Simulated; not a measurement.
# Ca6Se8, BLYP: a self-consistent calculation at fixed positions

Program: an electronic-structure code (development build), plane waves with its own PAW datasets. The cell is a known structure type with other elements put in, at an estimated volume. It was generated, and needn't be a real material.

## Input

Lengths are in Å, energies in eV and positions fractional. Keys for the starting density, mixing and convergence are left out.

```yaml
crystal:
  lattice:
    - [-4.141588, 4.141588, 4.141588]
    - [4.141588, -4.141588, 4.141588]
    - [4.141588, 4.141588, -4.141588]
  atoms:
    - { symbol: Ca, position: [0.25, 0.625, 0.375] }
    - { symbol: Ca, position: [0.375, 0.25, 0.625] }
    - { symbol: Ca, position: [0.75, 0.875, 0.125] }
    - { symbol: Ca, position: [0.125, 0.75, 0.875] }
    - { symbol: Ca, position: [0.625, 0.375, 0.25] }
    - { symbol: Ca, position: [0.875, 0.125, 0.75] }
    - { symbol: Se, position: [0.1478, 0.1478, 0.1478] }
    - { symbol: Se, position: [0.8522, 0.5, 0.0] }
    - { symbol: Se, position: [0.5, 0.0, 0.3522] }
    - { symbol: Se, position: [0.0, 0.8522, 0.5] }
    - { symbol: Se, position: [0.3522, 0.5, 0.0] }
    - { symbol: Se, position: [0.6478, 0.6478, 0.6478] }
    - { symbol: Se, position: [0.0, 0.3522, 0.5] }
    - { symbol: Se, position: [0.5, 0.0, 0.8522] }
kpoints:
  mp_grid: { grid: [3, 3, 3], shift: [0.0, 0.0, 0.0] }
magnetization:
  spin_polarized: false
scf:
  occupations: { method: fermi_dirac }
  lower_state_search: "off"
hamiltonian:
  pseudopotentials: { kind: paw }
  xc: blyp
basis:
  ecutwfc: 420
```

## Result

- Free energy: -54794.6207 eV per cell, -3913.9015 eV per atom (its zero depends on the PAW datasets)
- Energy extrapolated to zero smearing: -54794.4353 eV per cell
- Valence electrons: 188
- k-points at the start of the run: 4
- Spin: not polarised

Electrons near each atom are the smooth valence density's integral over a sphere (radii in Å: Ca 1.40, Se 1.40). The spheres may overlap, only waves up to 11 Å⁻¹ are summed, and the values aren't ionic charges.

| Atom | Electrons |
|---|---|
| Ca 1 | 8.65 |
| Ca 2 | 8.65 |
| Ca 3 | 8.65 |
| Ca 4 | 8.65 |
| Ca 5 | 8.65 |
| Ca 6 | 8.65 |
| Se 7 | 15.19 |
| Se 8 | 15.19 |
| Se 9 | 15.19 |
| Se 10 | 15.19 |
| Se 11 | 15.19 |
| Se 12 | 15.19 |
| Se 13 | 15.19 |
| Se 14 | 15.19 |

Long-wave Fourier components of the smooth valence density, as its integral over the cell times exp(-iG·r), in electrons:

| h k l | d, Å | Re | Im |
|---|---|---|---|
| 0 1 1 | 3.382 | -17.8 | -5.04 |
| 0 1 -2 | 3.382 | -17.8 | -5.04 |
| 0 2 -1 | 3.382 | 17.8 | -5.04 |
| 1 0 1 | 3.382 | -17.8 | -5.04 |
| 1 0 -2 | 3.382 | 17.8 | 5.04 |
| 1 1 0 | 3.382 | -17.8 | -5.04 |
| 1 1 -2 | 3.382 | 17.8 | 5.04 |
| 1 -2 0 | 3.382 | -17.8 | -5.04 |
| 1 -2 1 | 3.382 | 17.8 | 5.04 |
| 2 0 -1 | 3.382 | -17.8 | 5.04 |
| 2 -1 0 | 3.382 | 17.8 | -5.04 |
| 2 -1 -1 | 3.382 | 17.8 | -5.04 |
| 0 0 2 | 2.929 | 20.0 | 0.00 |
| 0 2 0 | 2.929 | 20.0 | 0.00 |

This state isn't known to be the ground state.
